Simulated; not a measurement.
# Bi2YIO4, PBE: a self-consistent calculation at fixed positions

Program: an electronic-structure code (development build), plane waves with its own PAW datasets. The cell is strained, with displaced atoms. It was generated, and needn't be a real material. It carries a charge of -2 e.

## Input

Lengths are in Å, energies in eV and positions fractional. Keys for the starting density, mixing and convergence are left out.

```yaml
crystal:
  lattice:
    - [3.636252, 0.096899, 0.09107]
    - [0.096899, 3.87075, 0.057873]
    - [0.223184, 0.141828, 9.335771]
  atoms:
    - { symbol: Bi, position: [0.503223, 0.491933, 0.761734] }
    - { symbol: Bi, position: [0.532953, 0.51592, 0.265388] }
    - { symbol: "Y", position: [0.048267, 0.018363, 0.004862] }
    - { symbol: I, position: [0.021547, 0.972753, 0.492646] }
    - { symbol: O, position: [0.504385, 0.98476, 0.870654] }
    - { symbol: O, position: [0.975324, 0.517711, 0.869978] }
    - { symbol: O, position: [0.506336, 0.991208, 0.134719] }
    - { symbol: O, position: [0.984789, 0.479029, 0.119069] }
kpoints:
  mp_grid: { grid: [5, 5, 2], shift: [0.0, 0.5, 0.0] }
magnetization:
  spin_polarized: false
scf:
  occupations: { method: fermi_dirac, width: 0.1486 }
  lower_state_search: "off"
hamiltonian:
  pseudopotentials: { kind: paw }
  xc: pbe
total_charge: -2
basis:
  ecutwfc: 420
```

## Result

- Free energy: -38398.9810 eV per cell, -4799.8726 eV per atom (its zero depends on the PAW datasets)
- Energy extrapolated to zero smearing: -38398.8734 eV per cell
- Valence electrons: 84
- k-points at the start of the run: 26
- Spin: not polarised

Electrons near each atom are the smooth valence density's integral over a sphere (radii in Å: Bi 1.40, Y 1.40, I 1.40, O 0.95). The spheres may overlap, only waves up to 11 Å⁻¹ are summed, and the values aren't ionic charges.

| Atom | Electrons |
|---|---|
| Bi 1 | 13.26 |
| Bi 2 | 13.07 |
| Y 3 | 9.65 |
| I 4 | 15.30 |
| O 5 | 5.87 |
| O 6 | 5.88 |
| O 7 | 5.82 |
| O 8 | 5.84 |

Long-wave Fourier components of the smooth valence density, as the integral over the cell of the density times exp(-iG·r), in electrons:

| h k l | d, Å | Re | Im |
|---|---|---|---|
| 0 0 1 | 9.324 | 9.88 | -0.90 |
| 0 0 2 | 4.662 | -1.54 | 4.49 |
| 0 1 0 | 3.866 | -0.84 | 2.42 |
| 1 0 0 | 3.630 | -0.86 | 0.15 |
| 0 1 1 | 3.607 | -4.62 | -3.56 |
| 0 1 -1 | 3.536 | -5.50 | -1.30 |
| 1 0 1 | 3.438 | -3.43 | -0.06 |
| 1 0 -1 | 3.329 | -5.97 | 1.22 |
| 0 0 3 | 3.108 | -17.8 | -2.39 |
| 0 1 2 | 3.018 | 28.5 | -1.45 |
| 0 1 -2 | 2.935 | 30.9 | 2.64 |
| 1 0 2 | 2.933 | 30.1 | -6.55 |
| 1 0 -2 | 2.800 | 29.7 | -2.43 |
| 1 1 0 | 2.715 | 10.4 | -4.98 |

This state isn't known to be the ground state.
